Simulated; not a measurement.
# O3PbTi, r2SCAN with spin-orbit coupling: a self-consistent calculation at fixed positions

Program: an electronic-structure code (development build), plane waves with its own PAW datasets. The cell is strained, with displaced atoms. It was generated, and needn't be a real material.

## Input

Lengths are in Å, energies in eV and positions fractional. Keys for the starting density, mixing and convergence are left out.

```yaml
crystal:
  lattice:
    - [4.02797259, -0.02812133, 0.00737676]
    - [-0.02812133, 3.96054022, -0.01731222]
    - [0.00781306, -0.01833617, 4.24131714]
  atoms:
    - { symbol: O, position: [0.4881281, 0.98571654, 0.63822728] }
    - { symbol: O, position: [0.00754404, 0.47685237, 0.60904889] }
    - { symbol: O, position: [0.50089522, 0.50260406, 0.17006438] }
    - { symbol: Pb, position: [0.97367227, 0.00723906, 0.01716551] }
    - { symbol: Ti, position: [0.49086328, 0.52242234, 0.52718685] }
kpoints:
  mp_grid: { grid: [5, 5, 4], shift: [0.0, 0.5, 0.0] }
magnetization:
  noncollinear: true
  spin_orbit: true
scf:
  occupations: { method: fermi_dirac }
hamiltonian:
  pseudopotentials: { kind: paw_fr }
  xc: r2scan
basis:
  ecutwfc: 500
```

## Result

- Free energy: -16100.0840 eV per cell, -3220.0168 eV per atom (its zero depends on the PAW datasets)
- Energy extrapolated to zero smearing: -16100.0840 eV per cell
- Valence electrons: 44
- k-points at the start of the run: 51
- Spin: spinor wavefunctions, with every site's spin moment under 0.01 μB

Electrons near each atom are the smooth valence density's integral over a sphere (radii in Å: O 0.95, Pb 1.40, Ti 1.40). The spheres may overlap, only waves up to 11 Å⁻¹ are summed, and the values aren't ionic charges.

| Atom | Electrons |
|---|---|
| O 1 | 5.71 |
| O 2 | 5.68 |
| O 3 | 5.98 |
| Pb 4 | 11.78 |
| Ti 5 | 12.91 |

Long-wave Fourier components of the smooth valence density, as the integral over the cell of the density times exp(-iG·r), in electrons:

| h k l | d, Å | Re | Im |
|---|---|---|---|
| 0 0 1 | 4.241 | -4.11 | 3.22 |
| 1 0 0 | 4.028 | -4.45 | 0.43 |
| 0 1 0 | 3.960 | -4.25 | 0.60 |
| 1 0 1 | 2.926 | 12.0 | 3.30 |
| 1 0 -1 | 2.915 | 10.7 | 0.63 |
| 0 1 -1 | 2.907 | 12.5 | -3.51 |
| 0 1 1 | 2.882 | 12.3 | 1.49 |
| 1 -1 0 | 2.844 | 9.34 | 3.82 |
| 1 1 0 | 2.804 | 9.42 | -0.98 |
| 1 -1 1 | 2.372 | 6.30 | -8.72 |
| 1 -1 -1 | 2.353 | 7.34 | 7.54 |
| 1 1 -1 | 2.343 | 5.95 | 9.82 |
| 1 1 1 | 2.335 | 7.48 | -6.24 |
| 0 0 2 | 2.121 | 7.74 | -12.0 |

This state isn't known to be the ground state.
